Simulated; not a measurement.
# Au4Sb8Sn, r2SCAN: a self-consistent calculation at fixed positions

Program: an electronic-structure code (development build), plane waves with its own PAW datasets. The cell is a crystal's, with a point defect. It was generated, and needn't be a real material.

## Input

Lengths are in Å, energies in eV and positions fractional. Keys for the starting density, mixing and convergence are left out.

```yaml
crystal:
  lattice:
    - [6.994002, -0.018892, -0.090419]
    - [-0.018892, 6.900616, 0.007362]
    - [-0.090419, 0.007362, 6.932087]
  atoms:
    - { symbol: Au, position: [0.006967, 0.008258, 0.98194] }
    - { symbol: Au, position: [0.503639, 0.955947, 0.509528] }
    - { symbol: Au, position: [0.493429, 0.504224, 0.001916] }
    - { symbol: Au, position: [0.010521, 0.496, 0.511279] }
    - { symbol: Sb, position: [0.355813, 0.345444, 0.376381] }
    - { symbol: Sb, position: [0.10629, 0.639962, 0.855425] }
    - { symbol: Sb, position: [0.886656, 0.096934, 0.623562] }
    - { symbol: Sb, position: [0.638688, 0.878638, 0.133586] }
    - { symbol: Sb, position: [0.612347, 0.640043, 0.592398] }
    - { symbol: Sb, position: [0.912376, 0.379733, 0.101118] }
    - { symbol: Sb, position: [0.087983, 0.852745, 0.381166] }
    - { symbol: Sb, position: [0.390711, 0.123013, 0.890598] }
    - { symbol: Sn, position: [0.617511, 0.197341, 0.201783] }
kpoints:
  mp_grid: { grid: [3, 3, 3], shift: [0.0, 0.0, 0.5] }
magnetization:
  spin_polarized: false
scf:
  occupations: { method: fermi_dirac, width: 0.0408 }
  lower_state_search: "off"
hamiltonian:
  pseudopotentials: { kind: paw }
  xc: r2scan
basis:
  ecutwfc: 500
```

## Result

- Free energy: -110678.7834 eV per cell, -8513.7526 eV per atom (its zero depends on the PAW datasets)
- Energy extrapolated to zero smearing: -110678.7631 eV per cell
- Valence electrons: 210
- k-points at the start of the run: 14
- Spin: not polarised

Electrons near each atom are the smooth valence density's integral over a sphere (radii in Å: Au 1.40, Sb 1.40, Sn 1.40). The spheres may overlap, only waves up to 11 Å⁻¹ are summed, and the values aren't ionic charges.

| Atom | Electrons |
|---|---|
| Au 1 | 17.92 |
| Au 2 | 18.04 |
| Au 3 | 17.86 |
| Au 4 | 17.90 |
| Sb 5 | 13.21 |
| Sb 6 | 13.04 |
| Sb 7 | 13.07 |
| Sb 8 | 13.39 |
| Sb 9 | 13.12 |
| Sb 10 | 13.19 |
| Sb 11 | 13.05 |
| Sb 12 | 13.10 |
| Sn 13 | 13.06 |

Long-wave Fourier components of the smooth valence density, as its integral over the cell times exp(-iG·r), in electrons:

| h k l | d, Å | Re | Im |
|---|---|---|---|
| 1 0 0 | 6.992 | -3.20 | 6.42 |
| 0 0 1 | 6.930 | 1.84 | -8.39 |
| 0 1 0 | 6.901 | 7.21 | -4.53 |
| 1 0 -1 | 4.987 | -9.72 | -9.22 |
| 1 -1 0 | 4.925 | -5.14 | 2.90 |
| 1 1 0 | 4.898 | -3.06 | 13.3 |
| 0 1 1 | 4.895 | -10.3 | -13.0 |
| 0 1 -1 | 4.885 | 12.6 | -11.0 |
| 1 0 1 | 4.859 | 5.82 | 12.2 |
| 1 -1 -1 | 4.052 | 22.4 | -11.4 |
| 1 1 -1 | 4.032 | 17.6 | 1.02 |
| 1 -1 1 | 3.978 | 15.9 | -3.05 |
| 1 1 1 | 3.969 | 36.8 | 3.65 |
| 2 0 0 | 3.496 | 65.5 | -11.5 |

This state isn't known to be the ground state.
